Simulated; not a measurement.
# O6Ba2Mn2, r2SCAN: a self-consistent calculation at fixed positions

Program: an electronic-structure code (development build), plane waves with its own PAW datasets. The cell matches entry 4002228 of the Crystallography Open Database, at 1.030 times its volume per atom.

## Input

Lengths are in Å, energies in eV and positions fractional. Keys for the starting density, mixing and convergence are left out.

```yaml
crystal:
  lattice:
    - [5.75617208, 0.0, 0.0]
    - [-2.87808604, 4.98499592, 0.0]
    - [0.0, 0.0, 4.8630165]
  atoms:
    - { symbol: O, position: [0.1495, 0.299, 0.25] }
    - { symbol: O, position: [0.8505, 0.1495, 0.75] }
    - { symbol: O, position: [0.701, 0.8505, 0.25] }
    - { symbol: O, position: [0.8505, 0.701, 0.75] }
    - { symbol: O, position: [0.1495, 0.8505, 0.25] }
    - { symbol: O, position: [0.299, 0.1495, 0.75] }
    - { symbol: Ba, position: [0.3333, 0.6667, 0.75] }
    - { symbol: Ba, position: [0.6666, 0.3333, 0.25] }
    - { symbol: Mn, position: [0.0, 0.0, 0.0] }
    - { symbol: Mn, position: [0.0, 0.0, 0.5] }
kpoints:
  mp_grid: { grid: [4, 4, 4], shift: [0.0, 0.0, 0.5] }
magnetization:
  spin_polarized: false
scf:
  occupations: { method: cold, width: 0.0719 }
  lower_state_search: "off"
hamiltonian:
  pseudopotentials: { kind: paw }
  xc: r2scan
basis:
  ecutwfc: 500
```

## Result

- Free energy: -23155.3570 eV per cell, -2315.5357 eV per atom (its zero depends on the PAW datasets)
- Energy extrapolated to zero smearing: -23155.3570 eV per cell
- Valence electrons: 86
- k-points at the start of the run: 14
- Spin: not polarised

Electrons near each atom are the smooth valence density's integral over a sphere (radii in Å: O 0.95, Ba 1.40, Mn 1.40). The spheres may overlap, only waves up to 11 Å⁻¹ are summed, and the values aren't ionic charges.

| Atom | Electrons |
|---|---|
| O 1 | 5.68 |
| O 2 | 5.68 |
| O 3 | 5.68 |
| O 4 | 5.68 |
| O 5 | 5.68 |
| O 6 | 5.68 |
| Ba 7 | 7.31 |
| Ba 8 | 7.31 |
| Mn 9 | 15.95 |
| Mn 10 | 15.95 |

Long-wave Fourier components of the smooth valence density, as its integral over the cell times exp(-iG·r), in electrons:

| h k l | d, Å | Re | Im |
|---|---|---|---|
| 0 1 0 | 4.985 | 28.7 | 0.00 |
| 1 0 0 | 4.985 | 28.7 | 0.00 |
| 1 -1 0 | 4.985 | 28.7 | 0.00 |
| 0 1 1 | 3.481 | -1.01 | 0.00 |
| 0 1 -1 | 3.481 | 1.01 | 0.00 |
| 1 0 1 | 3.481 | 1.01 | 0.00 |
| 1 0 -1 | 3.481 | -1.01 | 0.00 |
| 1 -1 1 | 3.481 | -1.01 | 0.00 |
| 1 -1 -1 | 3.481 | 1.01 | 0.00 |
| 1 1 0 | 2.878 | 18.4 | 0.00 |
| 1 -2 0 | 2.878 | 18.4 | 0.00 |
| 2 -1 0 | 2.878 | 18.4 | 0.00 |
| 0 2 0 | 2.493 | 4.67 | 0.00 |
| 2 0 0 | 2.493 | 4.68 | 0.00 |

This state isn't known to be the ground state.
